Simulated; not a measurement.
# SeGd, PBE +U: a self-consistent calculation at fixed positions

Program: an electronic-structure code (development build), plane waves with its own PAW datasets. The cell is a known structure type with other elements put in, then strained and with its atoms displaced. It was generated, and needn't be a real material.

## Input

Lengths are in Å, energies in eV and positions fractional. Keys for the starting density, mixing and convergence are left out.

```yaml
crystal:
  lattice:
    - [-0.003854, 2.857439, 2.866808]
    - [2.851293, 0.000763, 2.862191]
    - [2.849891, 2.85142, 0.002166]
  atoms:
    - { symbol: Se, position: [0.509434, 0.505274, 0.49064] }
    - { symbol: Gd, position: [0.997931, 0.008908, 0.982351] }
kpoints:
  mp_grid: { grid: [5, 6, 6], shift: [0.0, 0.0, 0.0] }
magnetization:
  spin_polarized: true
scf:
  occupations: { method: fermi_dirac }
hamiltonian:
  pseudopotentials: { kind: paw }
  xc: pbe
  hubbard:
    projectors: all-electron-ortho-atomic
    sites: [{ species: Gd, l: f, u_eff: 7.23 }]
basis:
  ecutwfc: 420
```

## Result

- Free energy: -14804.5948 eV per cell, -7402.2974 eV per atom (its zero depends on the PAW datasets)
- Energy extrapolated to zero smearing: -14804.5805 eV per cell
- Valence electrons: 34
- k-points at the start of the run: 92
- Spin: collinear
- Total spin moment of the cell: about 7.2 μB

Electrons near each atom are the smooth valence density's integral over a sphere (radii in Å: Se 1.40, Gd 1.40). The spheres may overlap, only waves up to 11 Å⁻¹ are summed, and the values aren't ionic charges. The spin moments are the program's own, from other spheres that don't overlap.

| Atom | Electrons | Spin moment, μB |
|---|---|---|
| Se 1 | 15.29 | -0.04 |
| Gd 2 | 15.74 | 7.05 |

Eigenvalues of the Hubbard occupation matrices (spin up; spin down):

- Gd 2 4f: 1.00 1.00 1.00 1.00 1.00 1.00 1.00; 0.00 0.00 0.00 0.00 0.01 0.01 0.01

Long-wave Fourier components of the smooth valence density, as its integral over the cell times exp(-iG·r), in electrons:

| h k l | d, Å | Re | Im |
|---|---|---|---|
| 1 0 0 | 3.304 | -0.34 | 0.84 |
| 1 1 1 | 3.298 | -0.38 | 1.16 |
| 0 1 0 | 3.297 | -0.37 | -0.24 |
| 0 0 1 | 3.295 | -0.41 | 0.56 |
| 1 1 0 | 2.863 | 20.5 | -1.40 |
| 1 0 1 | 2.854 | 20.4 | 1.22 |
| 0 1 1 | 2.853 | 20.4 | 0.81 |
| 2 1 1 | 2.024 | 14.4 | -0.20 |
| 1 0 -1 | 2.022 | 14.4 | -1.57 |
| 1 2 1 | 2.020 | 14.4 | -0.45 |
| 1 -1 0 | 2.019 | 14.4 | 0.24 |
| 0 1 -1 | 2.019 | 14.3 | -1.81 |
| 1 1 2 | 2.016 | 14.3 | 1.36 |
| 2 1 0 | 1.727 | -1.54 | 0.85 |

This state isn't known to be the ground state.
